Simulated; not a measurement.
# Br6TeRb2, PBE: a self-consistent calculation at fixed positions

Program: an electronic-structure code (development build), plane waves with its own PAW datasets. The cell is a known structure type with other elements put in, then strained and with its atoms displaced. It was generated, and needn't be a real material.

## Input

Lengths are in Å, energies in eV and positions fractional. Keys for the starting density, mixing and convergence are left out.

```yaml
crystal:
  lattice:
    - [-0.042368, 5.383899, 5.27149]
    - [5.167352, 0.015439, 5.213684]
    - [5.308526, 5.467267, -0.125736]
  atoms:
    - { symbol: Br, position: [0.751046, 0.249626, 0.254761] }
    - { symbol: Br, position: [0.24751, 0.746803, 0.250195] }
    - { symbol: Br, position: [0.258926, 0.747343, 0.744526] }
    - { symbol: Br, position: [0.754791, 0.249846, 0.752274] }
    - { symbol: Br, position: [0.249329, 0.253475, 0.746394] }
    - { symbol: Br, position: [0.761317, 0.739904, 0.246559] }
    - { symbol: Te, position: [0.003903, 0.00147, 0.998559] }
    - { symbol: Rb, position: [0.252165, 0.248385, 0.24748] }
    - { symbol: Rb, position: [0.74489, 0.744643, 0.758585] }
kpoints:
  mp_grid: { grid: [3, 3, 3], shift: [0.5, 0.5, 0.0] }
magnetization:
  spin_polarized: false
scf:
  occupations: { method: fermi_dirac }
  lower_state_search: "off"
hamiltonian:
  pseudopotentials: { kind: paw }
  xc: pbe
basis:
  ecutwfc: 420
```

## Result

- Free energy: -30223.0083 eV per cell, -3358.1120 eV per atom (its zero depends on the PAW datasets)
- Energy extrapolated to zero smearing: -30223.0083 eV per cell
- Valence electrons: 76
- k-points at the start of the run: 14
- Spin: not polarised

Electrons near each atom are the smooth valence density's integral over a sphere (radii in Å: Br 1.40, Te 1.40, Rb 1.40). The spheres may overlap, only waves up to 11 Å⁻¹ are summed, and the values aren't ionic charges.

| Atom | Electrons |
|---|---|
| Br 1 | 6.07 |
| Br 2 | 6.07 |
| Br 3 | 6.07 |
| Br 4 | 6.07 |
| Br 5 | 6.08 |
| Br 6 | 6.07 |
| Te 7 | 13.90 |
| Rb 8 | 7.43 |
| Rb 9 | 7.43 |

Long-wave Fourier components of the smooth valence density, as its integral over the cell times exp(-iG·r), in electrons:

| h k l | d, Å | Re | Im |
|---|---|---|---|
| 0 0 1 | 6.286 | 13.8 | 0.11 |
| 1 0 0 | 6.158 | 13.6 | -0.34 |
| 1 1 1 | 6.089 | 13.7 | -0.31 |
| 0 1 0 | 6.065 | 12.7 | -0.12 |
| 1 0 1 | 5.417 | 10.2 | -0.34 |
| 1 1 0 | 5.303 | 10.1 | -0.92 |
| 0 1 1 | 5.256 | 10.1 | 0.32 |
| 0 1 -1 | 3.813 | 13.3 | 0.16 |
| 1 1 2 | 3.807 | 13.4 | 0.25 |
| 1 0 -1 | 3.799 | 13.4 | 0.67 |
| 2 1 1 | 3.766 | 13.3 | -0.43 |
| 1 -1 0 | 3.738 | 13.2 | -0.25 |
| 1 2 1 | 3.670 | 13.1 | -0.12 |
| 1 0 2 | 3.290 | 8.73 | -0.04 |

This state isn't known to be the ground state.
